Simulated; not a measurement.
# Eu4N4Cl4C2, PBE: a self-consistent calculation at fixed positions

Program: an electronic-structure code (development build), plane waves with its own PAW datasets. The cell is strained, with displaced atoms. It was generated, and needn't be a real material.

## Input

Lengths are in Å, energies in eV and positions fractional. Keys for the starting density, mixing and convergence are left out.

```yaml
crystal:
  lattice:
    - [4.780284, 6.16741, 0.048426]
    - [4.762117, -2.042031, -0.022683]
    - [1.003645, -0.057958, -7.218997]
  atoms:
    - { symbol: Eu, position: [0.158777, 0.485197, 0.276323] }
    - { symbol: Eu, position: [0.658802, 0.988471, 0.266705] }
    - { symbol: Eu, position: [0.34455, 0.028226, 0.722938] }
    - { symbol: Eu, position: [0.845031, 0.523344, 0.741263] }
    - { symbol: "N", position: [0.067013, 0.172587, 0.557752] }
    - { symbol: "N", position: [0.557768, 0.669686, 0.563087] }
    - { symbol: "N", position: [0.436622, 0.315901, 0.446513] }
    - { symbol: "N", position: [0.949056, 0.836663, 0.441914] }
    - { symbol: Cl, position: [0.184146, 0.554551, 0.8466] }
    - { symbol: Cl, position: [0.692747, 0.044357, 0.846288] }
    - { symbol: Cl, position: [0.310351, 0.940661, 0.134855] }
    - { symbol: Cl, position: [0.8228, 0.441243, 0.151642] }
    - { symbol: C, position: [0.003463, 0.995646, 0.503715] }
    - { symbol: C, position: [0.493096, 0.509532, 0.503897] }
kpoints:
  mp_grid: { grid: [3, 4, 3], shift: [0.0, 0.0, 0.5] }
magnetization:
  spin_polarized: false
scf:
  occupations: { method: fermi_dirac }
  lower_state_search: "off"
hamiltonian:
  pseudopotentials: { kind: paw }
  xc: pbe
basis:
  ecutwfc: 420
```

## Result

- Free energy: -41414.3062 eV per cell, -2958.1647 eV per atom (its zero depends on the PAW datasets)
- Energy extrapolated to zero smearing: -41412.5141 eV per cell
- Valence electrons: 124
- k-points at the start of the run: 19
- Spin: not polarised

Electrons near each atom are the smooth valence density's integral over a sphere (radii in Å: Eu 1.40, N 1.02, Cl 1.28, C 1.06). The spheres may overlap, only waves up to 11 Å⁻¹ are summed, and the values aren't ionic charges.

| Atom | Electrons |
|---|---|
| Eu 1 | 14.79 |
| Eu 2 | 14.77 |
| Eu 3 | 14.80 |
| Eu 4 | 14.78 |
| N 5 | 5.29 |
| N 6 | 5.36 |
| N 7 | 5.19 |
| N 8 | 5.48 |
| Cl 9 | 6.26 |
| Cl 10 | 6.26 |
| Cl 11 | 6.25 |
| Cl 12 | 6.26 |
| C 13 | 5.37 |
| C 14 | 5.04 |

Long-wave Fourier components of the smooth valence density, as its integral over the cell times exp(-iG·r), in electrons:

| h k l | d, Å | Re | Im |
|---|---|---|---|
| 1 0 0 | 7.546 | 0.84 | -0.98 |
| 0 0 1 | 7.217 | -17.4 | 0.99 |
| 1 0 1 | 5.323 | 0.66 | 1.93 |
| 1 0 -1 | 5.115 | 0.57 | 2.62 |
| 0 1 0 | 4.979 | 0.52 | -0.38 |
| 1 1 0 | 4.721 | -27.2 | 1.62 |
| 0 1 1 | 4.350 | -0.99 | 0.64 |
| 1 1 1 | 4.229 | 22.9 | -3.24 |
| 0 1 -1 | 3.886 | -0.29 | 1.07 |
| 2 0 0 | 3.773 | -13.7 | 0.52 |
| 1 -1 0 | 3.755 | -15.3 | -0.18 |
| 1 1 -1 | 3.721 | -29.3 | 0.85 |
| 0 0 2 | 3.609 | -31.6 | 0.15 |
| 2 1 0 | 3.439 | 0.22 | -0.03 |

This state isn't known to be the ground state.
